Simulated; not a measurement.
# Co2Pd4O6, PBE +U: a self-consistent calculation at fixed positions

Program: an electronic-structure code (development build), plane waves with its own PAW datasets. The cell is a known structure type with other elements put in, at an estimated volume. It was generated, and needn't be a real material.

## Input

Lengths are in Å, energies in eV and positions fractional. Keys for the starting density, mixing and convergence are left out.

```yaml
crystal:
  lattice:
    - [3.91334391, 0.0, 0.0]
    - [0.0, 9.14744192, 0.0]
    - [0.0, 0.0, 3.12089184]
  atoms:
    - { symbol: Co, position: [0.25, 0.25, 0.369], spin: 3.0 }
    - { symbol: Co, position: [0.75, 0.75, 0.631], spin: 3.0 }
    - { symbol: Pd, position: [0.75, 0.086, 0.82], spin: 1.0 }
    - { symbol: Pd, position: [0.75, 0.414, 0.82], spin: 1.0 }
    - { symbol: Pd, position: [0.25, 0.914, 0.18], spin: 1.0 }
    - { symbol: Pd, position: [0.25, 0.586, 0.18], spin: 1.0 }
    - { symbol: O, position: [0.75, 0.25, 0.453], spin: 0.0 }
    - { symbol: O, position: [0.25, 0.75, 0.547], spin: 0.0 }
    - { symbol: O, position: [0.25, 0.094, 0.869], spin: 0.0 }
    - { symbol: O, position: [0.25, 0.406, 0.869], spin: 0.0 }
    - { symbol: O, position: [0.75, 0.906, 0.131], spin: 0.0 }
    - { symbol: O, position: [0.75, 0.594, 0.131], spin: 0.0 }
kpoints:
  mp_grid: { grid: [5, 2, 6], shift: [0.5, 0.5, 0.5] }
magnetization:
  spin_polarized: true
scf:
  occupations: { method: fermi_dirac }
hamiltonian:
  pseudopotentials: { kind: paw }
  xc: pbe
  hubbard:
    projectors: all-electron-ortho-atomic
    sites:
      - { species: Co, l: d, u_eff: 1.64 }
      - { species: Pd, l: d, u_eff: 0.57 }
basis:
  ecutwfc: 420
```

## Result

- Free energy: -41529.5610 eV per cell, -3460.7968 eV per atom (its zero depends on the PAW datasets)
- Energy extrapolated to zero smearing: -41529.5254 eV per cell
- Valence electrons: 142
- k-points at the start of the run: 9
- Spin: collinear
- Total spin moment of the cell: about 5.9 μB

Electrons near each atom are the smooth valence density's integral over a sphere (radii in Å: Co 1.39, Pd 1.40, O 0.95). The spheres may overlap, only waves up to 11 Å⁻¹ are summed, and the values aren't ionic charges. The spin moments are the program's own, from other spheres that don't overlap.

| Atom | Electrons | Spin moment, μB |
|---|---|---|
| Co 1 | 16.89 | 2.38 |
| Co 2 | 16.89 | 2.38 |
| Pd 3 | 18.24 | 0.03 |
| Pd 4 | 18.24 | 0.03 |
| Pd 5 | 18.24 | 0.03 |
| Pd 6 | 18.24 | 0.03 |
| O 7 | 5.88 | 0.11 |
| O 8 | 5.88 | 0.11 |
| O 9 | 5.87 | 0.08 |
| O 10 | 5.87 | 0.08 |
| O 11 | 5.87 | 0.08 |
| O 12 | 5.87 | 0.08 |

Long-wave Fourier components of the smooth valence density, as its integral over the cell times exp(-iG·r), in electrons:

| h k l | d, Å | Re | Im |
|---|---|---|---|
| 0 2 0 | 4.574 | -4.13 | 0.00 |
| 1 1 0 | 3.598 | -1.17 | 0.00 |
| 1 -1 0 | 3.598 | 1.17 | 0.00 |
| 0 0 1 | 3.121 | 6.61 | 0.00 |
| 0 1 1 | 2.954 | 7.59 | 0.00 |
| 0 1 -1 | 2.954 | -7.59 | 0.00 |
| 0 2 1 | 2.578 | 34.9 | 0.00 |
| 0 2 -1 | 2.578 | 34.9 | 0.00 |
| 1 0 1 | 2.440 | -37.7 | 0.00 |
| 1 0 -1 | 2.440 | 37.7 | 0.00 |
| 1 3 0 | 2.405 | 37.9 | 0.00 |
| 1 -3 0 | 2.405 | -37.9 | 0.00 |
| 1 1 1 | 2.358 | 10.5 | 0.00 |
| 1 1 -1 | 2.358 | 10.5 | 0.00 |

This state isn't known to be the ground state.
